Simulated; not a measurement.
# Yb2Ge4Al4, a composed functional: a self-consistent calculation at fixed positions

Program: an electronic-structure code (development build), plane waves with its own PAW datasets. The cell is strained, with displaced atoms. It was generated, and needn't be a real material.

## Input

Lengths are in Å, energies in eV and positions fractional. Keys for the starting density, mixing and convergence are left out.

```yaml
crystal:
  lattice:
    - [6.366261, 3.822608, -0.056047]
    - [-2.111703, 3.804622, 0.022577]
    - [2.060781, 3.81932, 7.111701]
  atoms:
    - { symbol: Yb, position: [0.020375, 0.987563, 0.006087] }
    - { symbol: Yb, position: [0.501191, 0.520404, 0.996813] }
    - { symbol: Ge, position: [0.033541, 0.369004, 0.251073] }
    - { symbol: Ge, position: [0.553399, 0.887856, 0.258449] }
    - { symbol: Ge, position: [0.465422, 0.136213, 0.747077] }
    - { symbol: Ge, position: [0.968665, 0.628343, 0.725984] }
    - { symbol: Al, position: [0.346635, 0.678622, 0.641613] }
    - { symbol: Al, position: [0.857486, 0.199021, 0.621645] }
    - { symbol: Al, position: [0.148297, 0.792134, 0.370209] }
    - { symbol: Al, position: [0.630102, 0.288636, 0.383659] }
kpoints:
  mp_grid: { grid: [3, 4, 3], shift: [0.0, 0.0, 0.5] }
magnetization:
  spin_polarized: false
scf:
  occupations: { method: fermi_dirac }
  lower_state_search: "off"
hamiltonian:
  pseudopotentials: { kind: paw }
  xc: { exchange: pbe, correlation: pbe }
basis:
  ecutwfc: 420
```

## Result

- Free energy: -46923.4610 eV per cell, -4692.3461 eV per atom (its zero depends on the PAW datasets)
- Energy extrapolated to zero smearing: -46923.3463 eV per cell
- Valence electrons: 116
- k-points at the start of the run: 19
- Spin: not polarised

Electrons near each atom are the smooth valence density's integral over a sphere (radii in Å: Yb 1.40, Ge 1.40, Al 1.40). The spheres may overlap, only waves up to 11 Å⁻¹ are summed, and the values aren't ionic charges.

| Atom | Electrons |
|---|---|
| Yb 1 | 22.00 |
| Yb 2 | 21.99 |
| Ge 3 | 13.08 |
| Ge 4 | 13.06 |
| Ge 5 | 13.14 |
| Ge 6 | 13.11 |
| Al 7 | 2.01 |
| Al 8 | 2.03 |
| Al 9 | 2.01 |
| Al 10 | 2.06 |

Long-wave Fourier components of the smooth valence density, as its integral over the cell times exp(-iG·r), in electrons:

| h k l | d, Å | Re | Im |
|---|---|---|---|
| 0 0 1 | 7.128 | 34.9 | -0.39 |
| 1 0 0 | 6.625 | 0.25 | -1.58 |
| 1 0 1 | 6.541 | 0.44 | -5.00 |
| 0 1 1 | 4.172 | 0.30 | 0.20 |
| 0 1 0 | 4.147 | 0.50 | 2.54 |
| 1 0 -1 | 4.030 | -2.62 | -1.23 |
| 1 0 2 | 3.974 | -0.08 | -9.11 |
| 1 1 1 | 3.809 | 14.2 | -3.20 |
| 2 0 1 | 3.710 | 11.6 | -4.24 |
| 1 -1 0 | 3.697 | 11.9 | -1.48 |
| 0 0 2 | 3.564 | -6.29 | -2.93 |
| 1 1 2 | 3.362 | 70.6 | -4.40 |
| 1 1 0 | 3.357 | 2.52 | -0.57 |
| 2 0 0 | 3.312 | 69.7 | -7.02 |

This state isn't known to be the ground state.
